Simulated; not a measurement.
# Ba2Zn2S2O2, PBE: a self-consistent calculation at fixed positions

Program: an electronic-structure code (development build), plane waves with its own PAW datasets. The cell is strained, with displaced atoms. It was generated, and needn't be a real material.

## Input

Lengths are in Å, energies in eV and positions fractional. Keys for the starting density, mixing and convergence are left out.

```yaml
crystal:
  lattice:
    - [3.948792, -0.06853, -0.014782]
    - [2.085566, -6.396666, -0.098873]
    - [0.022824, -0.087076, -5.984949]
  atoms:
    - { symbol: Ba, position: [0.356555, 0.216771, 0.743433] }
    - { symbol: Ba, position: [0.563716, 0.780732, 0.271944] }
    - { symbol: Zn, position: [0.108935, 0.79605, 0.760801] }
    - { symbol: Zn, position: [0.888239, 0.205741, 0.25115] }
    - { symbol: S, position: [0.675237, 0.602446, 0.742924] }
    - { symbol: S, position: [0.290407, 0.389508, 0.247998] }
    - { symbol: O, position: [0.961705, 0.992488, 0.006525] }
    - { symbol: O, position: [0.956756, 0.024138, 0.510026] }
kpoints:
  mp_grid: { grid: [5, 3, 3], shift: [0.0, 0.5, 0.5] }
magnetization:
  spin_polarized: false
scf:
  occupations: { method: fermi_dirac }
  lower_state_search: "off"
hamiltonian:
  pseudopotentials: { kind: paw }
  xc: pbe
basis:
  ecutwfc: 420
```

## Result

- Free energy: -21485.1790 eV per cell, -2685.6474 eV per atom (its zero depends on the PAW datasets)
- Energy extrapolated to zero smearing: -21485.1790 eV per cell
- Valence electrons: 68
- k-points at the start of the run: 23
- Spin: not polarised

Electrons near each atom are the smooth valence density's integral over a sphere (radii in Å: Ba 1.40, Zn 1.40, S 1.32, O 0.95). The spheres may overlap, only waves up to 11 Å⁻¹ are summed, and the values aren't ionic charges.

| Atom | Electrons |
|---|---|
| Ba 1 | 7.41 |
| Ba 2 | 7.40 |
| Zn 3 | 11.68 |
| Zn 4 | 11.80 |
| S 5 | 5.47 |
| S 6 | 5.46 |
| O 7 | 5.64 |
| O 8 | 5.67 |

Long-wave Fourier components of the smooth valence density, as the integral over the cell of the density times exp(-iG·r), in electrons:

| h k l | d, Å | Re | Im |
|---|---|---|---|
| 0 1 0 | 6.357 | 12.5 | -0.84 |
| 0 0 1 | 5.983 | -0.80 | 0.17 |
| 0 1 1 | 4.421 | -12.7 | 1.28 |
| 0 1 -1 | 4.296 | 13.0 | 0.90 |
| 1 1 0 | 3.807 | 16.2 | -0.07 |
| 1 0 0 | 3.733 | 14.2 | 0.51 |
| 1 1 1 | 3.234 | -8.18 | 1.22 |
| 1 1 -1 | 3.190 | 9.58 | 2.16 |
| 0 2 0 | 3.179 | -11.1 | -0.85 |
| 1 0 -1 | 3.170 | -8.86 | -1.46 |
| 1 0 1 | 3.164 | 11.0 | -0.12 |
| 0 0 2 | 2.991 | -19.5 | 0.63 |
| 1 2 0 | 2.940 | 11.1 | 2.91 |
| 0 2 1 | 2.841 | -1.16 | 2.51 |

This state isn't known to be the ground state.
